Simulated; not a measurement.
# Ru4Lu4, a composed functional: a self-consistent calculation at fixed positions

Program: an electronic-structure code (development build), plane waves with its own PAW datasets. The cell is a crystal's, with a point defect. It was generated, and needn't be a real material.

## Input

Lengths are in Å, energies in eV and positions fractional. Keys for the starting density, mixing and convergence are left out.

```yaml
crystal:
  lattice:
    - [3.356149, -0.015592, -3.389859]
    - [0.015983, 6.777282, 0.047168]
    - [3.40418, 0.031576, 3.43789]
  atoms:
    - { symbol: Ru, position: [0.018455, 0.248562, 0.481627] }
    - { symbol: Lu, position: [0.981909, 0.723048, 0.523198] }
    - { symbol: Ru, position: [0.481873, 0.248521, 0.030717] }
    - { symbol: Ru, position: [0.538327, 0.701636, 0.022292] }
    - { symbol: Lu, position: [0.017716, 0.993748, 0.010102] }
    - { symbol: Lu, position: [0.06751, 0.501258, 0.020981] }
    - { symbol: Lu, position: [0.512361, 0.970032, 0.470579] }
    - { symbol: Ru, position: [0.539425, 0.493512, 0.471754] }
kpoints:
  mp_grid: { grid: [4, 3, 4], shift: [0.5, 0.0, 0.5] }
magnetization:
  spin_polarized: false
scf:
  occupations: { method: fermi_dirac, width: 0.0178 }
  lower_state_search: "off"
hamiltonian:
  pseudopotentials: { kind: paw }
  xc: { exchange: r2scan, correlation: pbe }
basis:
  ecutwfc: 500
```

## Result

- Free energy: -82524.9301 eV per cell, -10315.6163 eV per atom (its zero depends on the PAW datasets)
- Energy extrapolated to zero smearing: -82524.9249 eV per cell
- Valence electrons: 164
- k-points at the start of the run: 24
- Spin: not polarised

Electrons near each atom are the smooth valence density's integral over a sphere (radii in Å: Ru 1.40, Lu 1.40). The spheres may overlap, only waves up to 11 Å⁻¹ are summed, and the values aren't ionic charges.

| Atom | Electrons |
|---|---|
| Ru 1 | 14.97 |
| Lu 2 | 23.23 |
| Ru 3 | 15.05 |
| Ru 4 | 15.15 |
| Lu 5 | 23.03 |
| Lu 6 | 23.21 |
| Lu 7 | 23.02 |
| Ru 8 | 15.04 |

Long-wave Fourier components of the smooth valence density, as the integral over the cell of the density times exp(-iG·r), in electrons:

| h k l | d, Å | Re | Im |
|---|---|---|---|
| 0 1 0 | 6.777 | 0.14 | 12.2 |
| 0 0 1 | 4.838 | 0.33 | -13.1 |
| 1 0 0 | 4.770 | 14.8 | -3.69 |
| 0 1 1 | 3.962 | -11.7 | -10.3 |
| 0 1 -1 | 3.913 | -3.21 | -9.90 |
| 1 -1 0 | 3.912 | 1.61 | -2.65 |
| 1 1 0 | 3.889 | -13.7 | 9.17 |
| 1 0 -1 | 3.413 | 14.4 | -19.9 |
| 0 2 0 | 3.388 | 16.8 | -4.00 |
| 1 0 1 | 3.380 | 12.9 | -6.33 |
| 1 -1 -1 | 3.066 | 10.3 | 7.58 |
| 1 1 -1 | 3.032 | 17.2 | 0.92 |
| 1 1 1 | 3.030 | 11.4 | 4.99 |
| 1 -1 1 | 3.019 | 18.3 | 9.98 |

This state isn't known to be the ground state.
